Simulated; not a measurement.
# Ge2Pt2Mn2, a composed functional: a self-consistent calculation at fixed positions

Program: an electronic-structure code (development build), plane waves with its own PAW datasets. The cell is a known structure type with other elements put in, then strained and with its atoms displaced. It was generated, and needn't be a real material.

## Input

Lengths are in Å, energies in eV and positions fractional. Keys for the starting density, mixing and convergence are left out.

```yaml
crystal:
  lattice:
    - [4.321583, -0.046462, -0.101816]
    - [-2.201029, 3.722688, 0.059325]
    - [-0.131175, 0.012522, 5.502761]
  atoms:
    - { symbol: Ge, position: [0.321277, 0.663228, 0.739401] }
    - { symbol: Ge, position: [0.650147, 0.324115, 0.244241] }
    - { symbol: Pt, position: [0.318716, 0.641965, 0.247238] }
    - { symbol: Pt, position: [0.665824, 0.360796, 0.731862] }
    - { symbol: Mn, position: [0.001564, 0.014555, 0.997515] }
    - { symbol: Mn, position: [0.006155, 0.003812, 0.494728] }
kpoints:
  mp_grid: { grid: [5, 5, 4], shift: [0.5, 0.0, 0.5] }
magnetization:
  spin_polarized: false
scf:
  occupations: { method: fermi_dirac }
  lower_state_search: "off"
hamiltonian:
  pseudopotentials: { kind: paw }
  xc:
    exchange: { pbe: { weight: 1.0, kappa: 0.615, mu: 0.2309 } }
    correlation: lda
basis:
  ecutwfc: 420
```

## Result

- Free energy: -41762.6991 eV per cell, -6960.4498 eV per atom (its zero depends on the PAW datasets)
- Energy extrapolated to zero smearing: -41762.5169 eV per cell
- Valence electrons: 94
- k-points at the start of the run: 50
- Spin: not polarised

Electrons near each atom are the smooth valence density's integral over a sphere (radii in Å: Ge 1.40, Pt 1.40, Mn 1.40). The spheres may overlap, only waves up to 11 Å⁻¹ are summed, and the values aren't ionic charges.

| Atom | Electrons |
|---|---|
| Ge 1 | 13.31 |
| Ge 2 | 13.31 |
| Pt 3 | 17.27 |
| Pt 4 | 17.27 |
| Mn 5 | 14.38 |
| Mn 6 | 14.47 |

Long-wave Fourier components of the smooth valence density, as its integral over the cell times exp(-iG·r), in electrons:

| h k l | d, Å | Re | Im |
|---|---|---|---|
| 0 0 1 | 5.498 | -1.84 | -0.35 |
| 1 -1 0 | 3.764 | 2.49 | -0.34 |
| 0 1 0 | 3.699 | -3.35 | -1.63 |
| 1 0 0 | 3.694 | 0.59 | -2.14 |
| 1 -1 -1 | 3.170 | -3.23 | 1.39 |
| 1 0 -1 | 3.123 | 3.72 | -0.50 |
| 0 1 1 | 3.074 | 0.87 | -1.45 |
| 0 1 -1 | 3.064 | 0.82 | 0.49 |
| 1 -1 1 | 3.045 | 3.90 | 1.69 |
| 1 0 1 | 3.013 | -2.14 | 0.33 |
| 0 0 2 | 2.749 | -18.3 | -3.54 |
| 1 -1 -2 | 2.267 | 32.1 | -1.22 |
| 1 0 -2 | 2.247 | 31.1 | -1.83 |
| 0 1 2 | 2.210 | 32.8 | 2.01 |

This state isn't known to be the ground state.
